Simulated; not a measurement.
# ScRu, PBE: a self-consistent calculation at fixed positions

Program: an electronic-structure code (development build), plane waves with its own PAW datasets. The cell is a known structure type with other elements put in, then strained and with its atoms displaced. It was generated, and needn't be a real material.

## Input

Lengths are in Å, energies in eV and positions fractional. Keys for the starting density, mixing and convergence are left out.

```yaml
crystal:
  lattice:
    - [3.295549, 0.000907, -0.000844]
    - [0.000907, 3.292506, -0.001131]
    - [-0.000844, -0.001131, 3.291974]
  atoms:
    - { symbol: Sc, position: [0.433474, 0.497747, 0.541572] }
    - { symbol: Ru, position: [0.02397, 0.002742, 0.948445] }
kpoints:
  mp_grid: { grid: [6, 6, 6], shift: [0.5, 0.0, 0.0] }
magnetization:
  spin_polarized: false
scf:
  occupations: { method: fermi_dirac }
  lower_state_search: "off"
hamiltonian:
  pseudopotentials: { kind: paw }
  xc: pbe
basis:
  ecutwfc: 420
```

## Result

- Free energy: -8015.1438 eV per cell, -4007.5719 eV per atom (its zero depends on the PAW datasets)
- Energy extrapolated to zero smearing: -8015.1190 eV per cell
- Valence electrons: 27
- k-points at the start of the run: 108
- Spin: not polarised

Electrons near each atom are the smooth valence density's integral over a sphere (radii in Å: Sc 1.40, Ru 1.40). The spheres may overlap, only waves up to 11 Å⁻¹ are summed, and the values aren't ionic charges.

| Atom | Electrons |
|---|---|
| Sc 1 | 9.83 |
| Ru 2 | 15.13 |

Long-wave Fourier components of the smooth valence density, as its integral over the cell times exp(-iG·r), in electrons:

| h k l | d, Å | Re | Im |
|---|---|---|---|
| 1 0 0 | 3.296 | 4.14 | -4.41 |
| 0 1 0 | 3.292 | 3.66 | -0.28 |
| 0 0 1 | 3.292 | 3.32 | 5.16 |
| 1 1 0 | 2.330 | 11.6 | 0.84 |
| 1 0 -1 | 2.330 | 10.3 | -0.25 |
| 0 1 -1 | 2.329 | 11.6 | -1.10 |
| 1 -1 0 | 2.329 | 11.7 | 0.96 |
| 1 0 1 | 2.328 | 12.1 | 2.03 |
| 0 1 1 | 2.327 | 11.7 | 0.99 |
| 1 1 -1 | 1.903 | 1.72 | -4.90 |
| 1 -1 1 | 1.901 | 1.42 | 0.46 |
| 1 1 1 | 1.901 | 1.47 | 0.18 |
| 1 -1 -1 | 1.901 | 1.73 | -4.65 |
| 2 0 0 | 1.648 | 5.71 | 1.02 |

This state isn't known to be the ground state.
